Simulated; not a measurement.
# Ga3Mg3O3, PBE: a self-consistent calculation at fixed positions

Program: an electronic-structure code (development build), plane waves with its own PAW datasets. The cell is a known structure type with other elements put in, at an estimated volume. It was generated, and needn't be a real material.

## Input

Lengths are in Å, energies in eV and positions fractional. Keys for the starting density, mixing and convergence are left out.

```yaml
crystal:
  lattice:
    - [6.535514, 0.0, 0.0]
    - [-3.267757, 5.659926, 0.0]
    - [0.0, 0.0, 3.951226]
  atoms:
    - { symbol: Ga, position: [0.3333, 0.6667, 0.5] }
    - { symbol: Ga, position: [0.6667, 0.3333, 0.5] }
    - { symbol: Ga, position: [0.0, 0.0, 0.0] }
    - { symbol: Mg, position: [0.2415, 0.0, 0.5] }
    - { symbol: Mg, position: [0.7585, 0.7585, 0.5] }
    - { symbol: Mg, position: [0.0, 0.2415, 0.5] }
    - { symbol: O, position: [0.57829, 0.0, 0.0] }
    - { symbol: O, position: [0.42171, 0.42171, 0.0] }
    - { symbol: O, position: [0.0, 0.57829, 0.0] }
kpoints:
  mp_grid: { grid: [3, 3, 5], shift: [0.0, 0.0, 0.5] }
magnetization:
  spin_polarized: false
scf:
  occupations: { method: gaussian, width: 0.2113 }
  lower_state_search: "off"
hamiltonian:
  pseudopotentials: { kind: paw }
  xc: pbe
basis:
  ecutwfc: 420
```

## Result

- Free energy: -18813.4914 eV per cell, -2090.3879 eV per atom (its zero depends on the PAW datasets)
- Energy extrapolated to zero smearing: -18813.4296 eV per cell
- Valence electrons: 87
- k-points at the start of the run: 12
- Spin: not polarised

Electrons near each atom are the smooth valence density's integral over a sphere (radii in Å: Ga 1.40, Mg 1.40, O 0.95). The spheres may overlap, only waves up to 11 Å⁻¹ are summed, and the values aren't ionic charges.

| Atom | Electrons |
|---|---|
| Ga 1 | 11.75 |
| Ga 2 | 11.75 |
| Ga 3 | 12.23 |
| Mg 4 | 9.13 |
| Mg 5 | 9.13 |
| Mg 6 | 9.13 |
| O 7 | 5.34 |
| O 8 | 5.34 |
| O 9 | 5.34 |

Long-wave Fourier components of the smooth valence density, as its integral over the cell times exp(-iG·r), in electrons:

| h k l | d, Å | Re | Im |
|---|---|---|---|
| 0 1 0 | 5.660 | 5.45 | 0.00 |
| 1 0 0 | 5.660 | 5.45 | 0.00 |
| 1 -1 0 | 5.660 | 5.44 | 0.00 |
| 0 0 1 | 3.951 | -18.4 | 0.00 |
| 1 1 0 | 3.268 | 16.4 | -5.36 |
| 1 -2 0 | 3.268 | 16.4 | -5.36 |
| 2 -1 0 | 3.268 | 16.4 | 5.36 |
| 0 1 1 | 3.240 | 7.06 | 0.00 |
| 0 1 -1 | 3.240 | 7.06 | 0.00 |
| 1 0 1 | 3.240 | 7.06 | 0.00 |
| 1 0 -1 | 3.240 | 7.06 | 0.00 |
| 1 -1 1 | 3.240 | 7.07 | 0.00 |
| 1 -1 -1 | 3.240 | 7.07 | 0.00 |
| 0 2 0 | 2.830 | 2.46 | 0.00 |

This state isn't known to be the ground state.
